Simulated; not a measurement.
# F12K2Nb2, PBE: a self-consistent calculation at fixed positions

Program: an electronic-structure code (development build), plane waves with its own PAW datasets. The cell matches entry 2310528 of the Crystallography Open Database, at 1.002 times its volume per atom.

## Input

Lengths are in Å, energies in eV and positions fractional. Keys for the starting density, mixing and convergence are left out.

```yaml
crystal:
  lattice:
    - [5.182539, 0.0, 0.0]
    - [0.0, 5.182539, 0.0]
    - [0.0, 0.0, 10.054926]
  atoms:
    - { symbol: F, position: [0.28, 0.13, 0.11] }
    - { symbol: F, position: [0.13, 0.72, 0.89] }
    - { symbol: F, position: [0.72, 0.87, 0.11] }
    - { symbol: F, position: [0.87, 0.28, 0.89] }
    - { symbol: F, position: [0.72, 0.13, 0.61] }
    - { symbol: F, position: [0.87, 0.72, 0.39] }
    - { symbol: F, position: [0.28, 0.87, 0.61] }
    - { symbol: F, position: [0.13, 0.28, 0.39] }
    - { symbol: F, position: [0.29, 0.71, 0.25] }
    - { symbol: F, position: [0.71, 0.71, 0.75] }
    - { symbol: F, position: [0.71, 0.29, 0.25] }
    - { symbol: F, position: [0.29, 0.29, 0.75] }
    - { symbol: K, position: [0.5, 0.5, 0.0] }
    - { symbol: K, position: [0.5, 0.5, 0.5] }
    - { symbol: Nb, position: [0.0, 0.0, 0.25] }
    - { symbol: Nb, position: [0.0, 0.0, 0.75] }
kpoints:
  mp_grid: { grid: [4, 4, 2], shift: [0.5, 0.5, 0.0] }
magnetization:
  spin_polarized: false
scf:
  occupations: { method: fermi_dirac }
  lower_state_search: "off"
hamiltonian:
  pseudopotentials: { kind: paw }
  xc: pbe
basis:
  ecutwfc: 420
```

## Result

- Free energy: -21891.2576 eV per cell, -1368.2036 eV per atom (its zero depends on the PAW datasets)
- Energy extrapolated to zero smearing: -21891.2576 eV per cell
- Valence electrons: 128
- k-points at the start of the run: 6
- Spin: not polarised

Electrons near each atom are the smooth valence density's integral over a sphere (radii in Å: F 0.96, K 1.40, Nb 1.40). The spheres may overlap, only waves up to 11 Å⁻¹ are summed, and the values aren't ionic charges.

| Atom | Electrons |
|---|---|
| F 1 | 6.62 |
| F 2 | 6.62 |
| F 3 | 6.62 |
| F 4 | 6.62 |
| F 5 | 6.62 |
| F 6 | 6.62 |
| F 7 | 6.62 |
| F 8 | 6.62 |
| F 9 | 6.62 |
| F 10 | 6.62 |
| F 11 | 6.62 |
| F 12 | 6.62 |
| K 13 | 7.87 |
| K 14 | 7.87 |
| Nb 15 | 10.84 |
| Nb 16 | 10.84 |

Long-wave Fourier components of the smooth valence density, as its integral over the cell times exp(-iG·r), in electrons:

| h k l | d, Å | Re | Im |
|---|---|---|---|
| 0 1 0 | 5.183 | 11.4 | 0.00 |
| 1 0 0 | 5.183 | 11.4 | 0.00 |
| 0 0 2 | 5.027 | -21.2 | 0.00 |
| 1 1 0 | 3.665 | 22.6 | 0.00 |
| 1 -1 0 | 3.665 | 22.6 | 0.00 |
| 0 1 2 | 3.608 | -18.8 | -20.4 |
| 0 1 -2 | 3.608 | -18.8 | 20.4 |
| 1 0 2 | 3.608 | -18.8 | 20.4 |
| 1 0 -2 | 3.608 | -18.8 | -20.4 |
| 1 1 1 | 3.443 | 0.00 | -0.63 |
| 1 1 -1 | 3.443 | 0.00 | 0.63 |
| 1 -1 1 | 3.443 | 0.00 | 0.63 |
| 1 -1 -1 | 3.443 | 0.00 | -0.63 |
| 1 1 2 | 2.961 | -5.06 | 0.00 |

This state isn't known to be the ground state.
